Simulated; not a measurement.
# LiIrF6Sb, PBE: a self-consistent calculation at fixed positions

Program: an electronic-structure code (development build), plane waves with its own PAW datasets. The cell is a crystal's, with a point defect. It was generated, and needn't be a real material.

## Input

Lengths are in Å, energies in eV and positions fractional. Keys for the starting density, mixing and convergence are left out.

```yaml
crystal:
  lattice:
    - [2.832217, 4.879374, 0.00634]
    - [-2.768256, 4.842446, -0.012868]
    - [-2.77234, 1.598454, 4.951362]
  atoms:
    - { symbol: Li, position: [0.53658, 0.985267, 0.546593] }
    - { symbol: Ir, position: [0.013187, 0.997705, 0.964962] }
    - { symbol: F, position: [0.230458, 0.184428, 0.758198] }
    - { symbol: F, position: [0.61651, 0.481101, 0.778192] }
    - { symbol: F, position: [0.91467, 0.811091, 0.745203] }
    - { symbol: F, position: [0.742839, 0.86705, 0.208871] }
    - { symbol: F, position: [0.335995, 0.575437, 0.19419] }
    - { symbol: F, position: [0.144354, 0.116965, 0.243162] }
    - { symbol: Sb, position: [0.172179, 0.630595, 0.616455] }
kpoints:
  mp_grid: { grid: [4, 5, 4], shift: [0.0, 0.0, 0.5] }
magnetization:
  spin_polarized: false
scf:
  occupations: { method: fermi_dirac }
  lower_state_search: "off"
hamiltonian:
  pseudopotentials: { kind: paw }
  xc: pbe
basis:
  ecutwfc: 420
```

## Result

- Free energy: -23469.8775 eV per cell, -2607.7642 eV per atom (its zero depends on the PAW datasets)
- Energy extrapolated to zero smearing: -23469.8098 eV per cell
- Valence electrons: 77
- k-points at the start of the run: 40
- Spin: not polarised

Electrons near each atom are the smooth valence density's integral over a sphere (radii in Å: Li 1.40, Ir 1.40, F 0.96, Sb 1.40). The spheres may overlap, only waves up to 11 Å⁻¹ are summed, and the values aren't ionic charges.

| Atom | Electrons |
|---|---|
| Li 1 | 2.68 |
| Ir 2 | 16.04 |
| F 3 | 6.74 |
| F 4 | 6.68 |
| F 5 | 6.90 |
| F 6 | 6.61 |
| F 7 | 6.77 |
| F 8 | 6.63 |
| Sb 9 | 13.55 |

Long-wave Fourier components of the smooth valence density, as its integral over the cell times exp(-iG·r), in electrons:

| h k l | d, Å | Re | Im |
|---|---|---|---|
| 0 0 1 | 4.962 | 7.89 | 11.5 |
| 1 0 0 | 4.645 | 18.2 | -13.5 |
| 1 1 0 | 4.622 | 13.6 | 10.3 |
| 0 1 1 | 4.581 | 12.9 | -11.2 |
| 1 0 -1 | 4.071 | 6.87 | -0.85 |
| 1 1 1 | 4.067 | 7.27 | -4.28 |
| 0 1 0 | 4.061 | 8.99 | 10.7 |
| 1 0 1 | 2.967 | 7.19 | 9.68 |
| 1 1 -1 | 2.957 | 14.4 | -8.81 |
| 0 1 2 | 2.937 | 17.4 | 8.01 |
| 2 1 0 | 2.821 | 3.98 | 0.14 |
| 1 -1 -1 | 2.800 | 3.84 | -0.76 |
| 1 2 1 | 2.789 | 3.06 | -1.62 |
| 0 1 -1 | 2.541 | 10.1 | 1.69 |

This state isn't known to be the ground state.
